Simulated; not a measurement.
# BeTe, a composed functional: a self-consistent calculation at fixed positions

Program: an electronic-structure code (development build), plane waves with its own PAW datasets. The cell is strained, with displaced atoms. It was generated, and needn't be a real material.

## Input

Lengths are in Å, energies in eV and positions fractional. Keys for the starting density, mixing and convergence are left out.

```yaml
crystal:
  lattice:
    - [-0.02916, 2.772459, 2.633612]
    - [2.773404, 0.014731, 2.589721]
    - [2.871307, 2.826472, -0.083173]
  atoms:
    - { symbol: Be, position: [0.046981, 0.999438, 0.982651] }
    - { symbol: Te, position: [0.260077, 0.232817, 0.250313] }
kpoints:
  mp_grid: { grid: [4, 4, 3], shift: [0, 0, 0] }
magnetization:
  spin_polarized: false
scf:
  occupations: { method: fermi_dirac }
hamiltonian:
  pseudopotentials: { kind: paw }
  xc:
    exchange: hjs_pbesol
    correlation: pbesol
    exx: { coeff: 0.292, omega: 0.216 }
basis:
  ecutwfc: 420
```

## Result

The hybrid ran on the mesh above. Its free energy and density were then corrected to a 6×6×6 mesh, by adding the change that a PBEsol run showed between the two meshes.

- Free energy: -7023.5181 eV per cell, -3511.7590 eV per atom (its zero depends on the PAW datasets)
- Valence electrons: 18
- k-points at the start of the run: 26
- Spin: not polarised

Electrons near each atom are the smooth valence density's integral over a sphere (radii in Å: Be 1.31, Te 1.40). The spheres may overlap, only waves up to 11 Å⁻¹ are summed, and the values aren't ionic charges.

| Atom | Electrons |
|---|---|
| Be 1 | 2.06 |
| Te 2 | 14.36 |

Long-wave Fourier components of the smooth valence density, as its integral over the cell times exp(-iG·r), in electrons:

| h k l | d, Å | Re | Im |
|---|---|---|---|
| 0 0 1 | 3.274 | 0.68 | -10.1 |
| 1 0 0 | 3.192 | 0.00 | -10.1 |
| 1 1 1 | 3.143 | 0.21 | 9.69 |
| 0 1 0 | 3.124 | 1.67 | -9.68 |
| 0 1 1 | 2.834 | -8.45 | -0.90 |
| 1 0 1 | 2.791 | -8.38 | 0.47 |
| 1 1 0 | 2.651 | -8.01 | -0.47 |
| 1 1 2 | 2.013 | 6.00 | 0.22 |
| 1 0 -1 | 1.982 | 5.93 | -0.38 |
| 1 -1 0 | 1.965 | 5.78 | -1.02 |
| 0 1 -1 | 1.935 | 5.68 | 0.64 |
| 2 1 1 | 1.909 | 5.58 | -0.14 |
| 1 2 1 | 1.893 | 5.43 | 0.82 |
| 0 1 2 | 1.732 | -0.60 | 4.74 |

This state isn't known to be the ground state.
